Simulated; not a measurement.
# Si2Mn2, LDA: a self-consistent calculation at fixed positions

Program: an electronic-structure code (development build), plane waves with its own PAW datasets. The cell is a crystal's, with a point defect. It was generated, and needn't be a real material.

## Input

Lengths are in Å, energies in eV and positions fractional. Keys for the starting density, mixing and convergence are left out.

```yaml
crystal:
  lattice:
    - [3.070503, 0.025296, 0.007476]
    - [1.487258, -5.780552, 0.013693]
    - [-0.0074, 0.005193, -3.019589]
  atoms:
    - { symbol: Si, position: [0.21854, 0.59515, 0.001094] }
    - { symbol: Si, position: [0.763405, 0.441786, 0.983413] }
    - { symbol: Mn, position: [0.3805, 0.272566, 0.489387] }
    - { symbol: Mn, position: [0.663045, 0.699483, 0.50622] }
kpoints:
  mp_grid: { grid: [6, 3, 6], shift: [0.0, 0.0, 0.5] }
magnetization:
  spin_polarized: false
scf:
  occupations: { method: fermi_dirac }
  lower_state_search: "off"
hamiltonian:
  pseudopotentials: { kind: paw }
  xc: lda
basis:
  ecutwfc: 420
```

## Result

- Free energy: -8891.1963 eV per cell, -2222.7991 eV per atom (its zero depends on the PAW datasets)
- Energy extrapolated to zero smearing: -8891.1203 eV per cell
- Valence electrons: 38
- k-points at the start of the run: 54
- Spin: not polarised

Electrons near each atom are the smooth valence density's integral over a sphere (radii in Å: Si 1.40, Mn 1.40). The spheres may overlap, only waves up to 11 Å⁻¹ are summed, and the values aren't ionic charges.

| Atom | Electrons |
|---|---|
| Si 1 | 5.59 |
| Si 2 | 5.76 |
| Mn 3 | 14.91 |
| Mn 4 | 15.64 |

Long-wave Fourier components of the smooth valence density, as its integral over the cell times exp(-iG·r), in electrons:

| h k l | d, Å | Re | Im |
|---|---|---|---|
| 0 1 0 | 5.793 | -11.2 | 0.06 |
| 0 0 1 | 3.019 | -18.5 | -0.15 |
| 1 0 0 | 2.980 | -12.7 | 1.87 |
| 1 1 0 | 2.956 | -11.8 | 0.52 |
| 0 2 0 | 2.896 | -16.6 | -3.52 |
| 0 1 -1 | 2.681 | 4.01 | 0.60 |
| 0 1 1 | 2.674 | 2.07 | 0.37 |
| 1 -1 0 | 2.423 | 15.4 | -3.73 |
| 1 2 0 | 2.384 | 15.6 | 0.73 |
| 1 0 -1 | 2.125 | 10.5 | -1.60 |
| 1 1 -1 | 2.118 | 9.03 | -0.56 |
| 1 0 1 | 2.117 | 9.17 | -1.15 |
| 1 1 1 | 2.106 | 10.4 | -0.34 |
| 0 2 -1 | 2.094 | 13.8 | 2.07 |

This state isn't known to be the ground state.
